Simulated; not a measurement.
# Cr4Si4O12, PBE +U: a self-consistent calculation at fixed positions

Program: an electronic-structure code (development build), plane waves with its own PAW datasets. The cell is a known structure type with other elements put in, at an estimated volume. It was generated, and needn't be a real material.

## Input

Lengths are in Å, energies in eV and positions fractional. Keys for the starting density, mixing and convergence are left out.

```yaml
crystal:
  lattice:
    - [2.35257625, 4.07477796, 0.0]
    - [-4.7051525, 8.14955593, 0.0]
    - [-2.35257625, 1.35825596, 4.58986655]
  atoms:
    - { symbol: Cr, position: [0.0, 0.0, 0.0], spin: 3.0 }
    - { symbol: Cr, position: [0.0, 0.5, 0.0], spin: -3.0 }
    - { symbol: Cr, position: [0.5, 0.0, 0.5], spin: 3.0 }
    - { symbol: Cr, position: [0.5, 0.5, 0.5], spin: -3.0 }
    - { symbol: Si, position: [0.25, 0.25, 0.75] }
    - { symbol: Si, position: [0.25, 0.75, 0.75] }
    - { symbol: Si, position: [0.75, 0.25, 0.25] }
    - { symbol: Si, position: [0.75, 0.75, 0.25] }
    - { symbol: O, position: [0.5384, 0.1058, 0.75] }
    - { symbol: O, position: [0.5384, 0.6058, 0.75] }
    - { symbol: O, position: [0.25, 0.3942, 0.75] }
    - { symbol: O, position: [0.25, 0.8942, 0.75] }
    - { symbol: O, position: [0.9616, 0.25, 0.75] }
    - { symbol: O, position: [0.9616, 0.75, 0.75] }
    - { symbol: O, position: [0.4616, 0.3942, 0.25] }
    - { symbol: O, position: [0.4616, 0.8942, 0.25] }
    - { symbol: O, position: [0.75, 0.1058, 0.25] }
    - { symbol: O, position: [0.75, 0.6058, 0.25] }
    - { symbol: O, position: [0.0384, 0.25, 0.25] }
    - { symbol: O, position: [0.0384, 0.75, 0.25] }
kpoints:
  mp_grid: { grid: [5, 3, 4], shift: [0.5, 0.5, 0.0] }
magnetization:
  spin_polarized: true
scf:
  occupations: { method: fermi_dirac }
hamiltonian:
  pseudopotentials: { kind: paw }
  xc: pbe
  hubbard:
    projectors: all-electron-ortho-atomic
    sites: [{ species: Cr, l: d, u: 3.16, j: 0.79 }]
basis:
  ecutwfc: 420
```

## Result

- Free energy: -22841.9436 eV per cell, -1142.0972 eV per atom (its zero depends on the PAW datasets)
- Energy extrapolated to zero smearing: -22841.9436 eV per cell
- Valence electrons: 144
- k-points at the start of the run: 31
- Spin: collinear, with every site's spin moment under 0.01 μB

Electrons near each atom are the smooth valence density's integral over a sphere (radii in Å: Cr 1.40, Si 1.40, O 0.95). The spheres may overlap, only waves up to 11 Å⁻¹ are summed, and the values aren't ionic charges.

| Atom | Electrons |
|---|---|
| Cr 1 | 13.86 |
| Cr 2 | 13.86 |
| Cr 3 | 13.86 |
| Cr 4 | 13.86 |
| Si 5 | 10.83 |
| Si 6 | 10.83 |
| Si 7 | 10.83 |
| Si 8 | 10.83 |
| O 9 | 6.14 |
| O 10 | 6.14 |
| O 11 | 6.14 |
| O 12 | 6.14 |
| O 13 | 6.15 |
| O 14 | 6.15 |
| O 15 | 6.14 |
| O 16 | 6.14 |
| O 17 | 6.14 |
| O 18 | 6.14 |
| O 19 | 6.15 |
| O 20 | 6.15 |

Long-wave Fourier components of the smooth valence density, as its integral over the cell times exp(-iG·r), in electrons:

| h k l | d, Å | Re | Im |
|---|---|---|---|
| 0 2 0 | 3.507 | 25.0 | 0.00 |
| 1 0 -1 | 3.507 | 24.9 | 0.00 |
| 1 2 1 | 3.507 | 24.9 | 0.00 |
| 1 2 -1 | 2.630 | 46.2 | 0.00 |
| 1 0 1 | 2.630 | 46.2 | 0.00 |
| 0 2 2 | 2.630 | 46.2 | 0.00 |
| 1 4 1 | 2.353 | 12.2 | 0.00 |
| 1 -2 -1 | 2.353 | 12.2 | 0.00 |
| 2 2 0 | 2.353 | 12.1 | 0.00 |
| 0 0 2 | 2.295 | -15.8 | 0.00 |
| 1 0 -2 | 2.282 | -0.06 | 0.00 |
| 1 2 2 | 2.282 | 0.06 | 0.00 |
| 1 4 0 | 2.094 | 31.9 | 0.00 |
| 1 -2 0 | 2.094 | -31.9 | 0.00 |

This state isn't known to be the ground state.
